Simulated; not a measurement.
# Ag2GdIn, a composed functional: a self-consistent calculation at fixed positions

Program: an electronic-structure code (development build), plane waves with its own PAW datasets. The cell matches entry 1509805 of the Crystallography Open Database, at 1.022 times its volume per atom.

## Input

Lengths are in Å, energies in eV and positions fractional. Keys for the starting density, mixing and convergence are left out.

```yaml
crystal:
  lattice:
    - [0.0, 3.508057, 3.508057]
    - [3.508057, 0.0, 3.508057]
    - [3.508057, 3.508057, 0.0]
  atoms:
    - { symbol: Ag, position: [0.25, 0.25, 0.25] }
    - { symbol: Ag, position: [0.75, 0.75, 0.75] }
    - { symbol: Gd, position: [0.0, 0.0, 0.0] }
    - { symbol: In, position: [0.5, 0.5, 0.5] }
kpoints:
  mp_grid: { grid: [5, 5, 5], shift: [0.0, 0.0, 0.0] }
magnetization:
  spin_polarized: false
scf:
  occupations: { method: fermi_dirac }
  lower_state_search: "off"
hamiltonian:
  pseudopotentials: { kind: paw }
  xc: { exchange: { pbe: 0.61, slater: 0.39 }, correlation: pbe }
basis:
  ecutwfc: 420
```

## Result

- Free energy: -29775.5288 eV per cell, -7443.8822 eV per atom (its zero depends on the PAW datasets)
- Energy extrapolated to zero smearing: -29775.0688 eV per cell
- Valence electrons: 69
- k-points at the start of the run: 10
- Spin: not polarised

Electrons near each atom are the smooth valence density's integral over a sphere (radii in Å: Ag 1.40, Gd 1.40, In 1.40). The spheres may overlap, only waves up to 11 Å⁻¹ are summed, and the values aren't ionic charges.

| Atom | Electrons |
|---|---|
| Ag 1 | 18.09 |
| Ag 2 | 18.09 |
| Gd 3 | 15.86 |
| In 4 | 11.45 |

Long-wave Fourier components of the smooth valence density, as its integral over the cell times exp(-iG·r), in electrons:

| h k l | d, Å | Re | Im |
|---|---|---|---|
| 0 0 1 | 4.051 | 3.56 | 0.00 |
| 0 1 0 | 4.051 | 3.56 | 0.00 |
| 1 0 0 | 4.051 | 3.56 | 0.00 |
| 1 1 1 | 4.051 | 3.56 | 0.00 |
| 0 1 1 | 3.508 | -7.52 | 0.00 |
| 1 0 1 | 3.508 | -7.52 | 0.00 |
| 1 1 0 | 3.508 | -7.52 | 0.00 |
| 0 1 -1 | 2.481 | 36.3 | 0.00 |
| 1 0 -1 | 2.481 | 36.3 | 0.00 |
| 1 1 2 | 2.481 | 36.3 | 0.00 |
| 1 2 1 | 2.481 | 36.3 | 0.00 |
| 1 -1 0 | 2.481 | 36.3 | 0.00 |
| 2 1 1 | 2.481 | 36.3 | 0.00 |
| 0 1 2 | 2.115 | 2.10 | 0.00 |

This state isn't known to be the ground state.
